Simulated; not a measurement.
# Rh2H2, PBE with spin-orbit coupling: a self-consistent calculation at fixed positions

Program: an electronic-structure code (development build), plane waves with its own PAW datasets. The cell is a known structure type with other elements put in, at an estimated volume. It was generated, and needn't be a real material.

## Input

Lengths are in Å, energies in eV and positions fractional. Keys for the starting density, mixing and convergence are left out.

```yaml
crystal:
  lattice:
    - [0.0, 2.00084494, 2.00084494]
    - [4.00168988, 0.0, 4.00168988]
    - [2.00084494, 2.00084494, 0.0]
  atoms:
    - { symbol: Rh, position: [0.0, 0.0, 0.0], spin: 1, spin_axis: [0.70711, 0.70711, 0.0] }
    - { symbol: Rh, position: [0.0, 0.5, 0.0], spin: -1, spin_axis: [0.70711, 0.70711, 0.0] }
    - { symbol: H, position: [0.5, 0.25, 0.5] }
    - { symbol: H, position: [0.5, 0.75, 0.5] }
kpoints:
  mp_grid: { grid: [8, 4, 8], shift: [0.0, 0.0, 0.0] }
magnetization:
  noncollinear: true
  spin_orbit: true
scf:
  occupations: { method: fermi_dirac }
hamiltonian:
  pseudopotentials: { kind: paw_fr }
  xc: pbe
basis:
  ecutwfc: 420
```

## Result

- Free energy: -12840.9665 eV per cell, -3210.2416 eV per atom (its zero depends on the PAW datasets)
- Energy extrapolated to zero smearing: -12840.9001 eV per cell
- Valence electrons: 36
- k-points at the start of the run: 256 (the crystal's symmetry wasn't imposed)
- Spin: spinor wavefunctions, with every site's spin moment under 0.01 μB

Electrons near each atom are the smooth valence density's integral over a sphere (radii in Å: Rh 1.40, H 0.66). The spheres may overlap, only waves up to 11 Å⁻¹ are summed, and the values aren't ionic charges.

| Atom | Electrons |
|---|---|
| Rh 1 | 16.44 |
| Rh 2 | 16.44 |
| H 3 | 0.65 |
| H 4 | 0.65 |

Long-wave Fourier components of the smooth valence density, as its integral over the cell times exp(-iG·r), in electrons:

| h k l | d, Å | Re | Im |
|---|---|---|---|
| 0 0 1 | 2.310 | 15.4 | 0.00 |
| 0 2 0 | 2.310 | 15.4 | 0.00 |
| 1 0 0 | 2.310 | 15.4 | 0.00 |
| 1 2 1 | 2.310 | 15.4 | 0.00 |
| 0 2 1 | 2.001 | 14.1 | 0.00 |
| 1 0 1 | 2.001 | 14.1 | 0.00 |
| 1 2 0 | 2.001 | 14.1 | 0.00 |
| 0 2 -1 | 1.415 | 6.88 | 0.00 |
| 1 0 -1 | 1.415 | 6.88 | 0.00 |
| 1 2 2 | 1.415 | 6.88 | 0.00 |
| 1 4 1 | 1.415 | 6.88 | 0.00 |
| 1 -2 0 | 1.415 | 6.88 | 0.00 |
| 2 2 1 | 1.415 | 6.88 | 0.00 |
| 0 2 2 | 1.207 | 3.63 | 0.00 |

This state isn't known to be the ground state.
